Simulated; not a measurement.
# Au, r2SCAN: a self-consistent calculation at fixed positions

Program: an electronic-structure code (development build), plane waves with its own PAW datasets. The cell matches entry 9013036 of the Crystallography Open Database, at 1.046 times its volume per atom.

## Input

Lengths are in Å, energies in eV and positions fractional. Keys for the starting density, mixing and convergence are left out.

```yaml
crystal:
  lattice:
    - [0.0, 2.07619307, 2.07619307]
    - [2.07619307, 0.0, 2.07619307]
    - [2.07619307, 2.07619307, 0.0]
  atoms:
    - { symbol: Au, position: [0.0, 0.0, 0.0] }
kpoints:
  mp_grid: { grid: [7, 7, 7], shift: [0.0, 0.0, 0.0] }
magnetization:
  spin_polarized: false
scf:
  occupations: { method: fermi_dirac, width: 0.0994 }
  lower_state_search: "off"
hamiltonian:
  pseudopotentials: { kind: paw }
  xc: r2scan
basis:
  ecutwfc: 500
```

## Result

- Free energy: -13163.5620 eV per cell, -13163.5620 eV per atom (its zero depends on the PAW datasets)
- Energy extrapolated to zero smearing: -13163.5607 eV per cell
- Valence electrons: 19
- k-points at the start of the run: 20
- Spin: not polarised

Electrons near each atom are the smooth valence density's integral over a sphere (radii in Å: Au 1.40). The spheres may overlap, only waves up to 11 Å⁻¹ are summed, and the values aren't ionic charges.

| Atom | Electrons |
|---|---|
| Au 1 | 17.83 |

Long-wave Fourier components of the smooth valence density, as its integral over the cell times exp(-iG·r), in electrons:

| h k l | d, Å | Re | Im |
|---|---|---|---|
| 0 0 1 | 2.397 | 9.24 | 0.00 |
| 0 1 0 | 2.397 | 9.24 | 0.00 |
| 1 0 0 | 2.397 | 9.24 | 0.00 |
| 1 1 1 | 2.397 | 9.24 | 0.00 |
| 0 1 1 | 2.076 | 7.53 | 0.00 |
| 1 0 1 | 2.076 | 7.53 | 0.00 |
| 1 1 0 | 2.076 | 7.53 | 0.00 |
| 0 1 -1 | 1.468 | 3.57 | 0.00 |
| 1 0 -1 | 1.468 | 3.57 | 0.00 |
| 1 1 2 | 1.468 | 3.57 | 0.00 |
| 1 2 1 | 1.468 | 3.57 | 0.00 |
| 1 -1 0 | 1.468 | 3.57 | 0.00 |
| 2 1 1 | 1.468 | 3.57 | 0.00 |
| 0 1 2 | 1.252 | 2.04 | 0.00 |

This state isn't known to be the ground state.
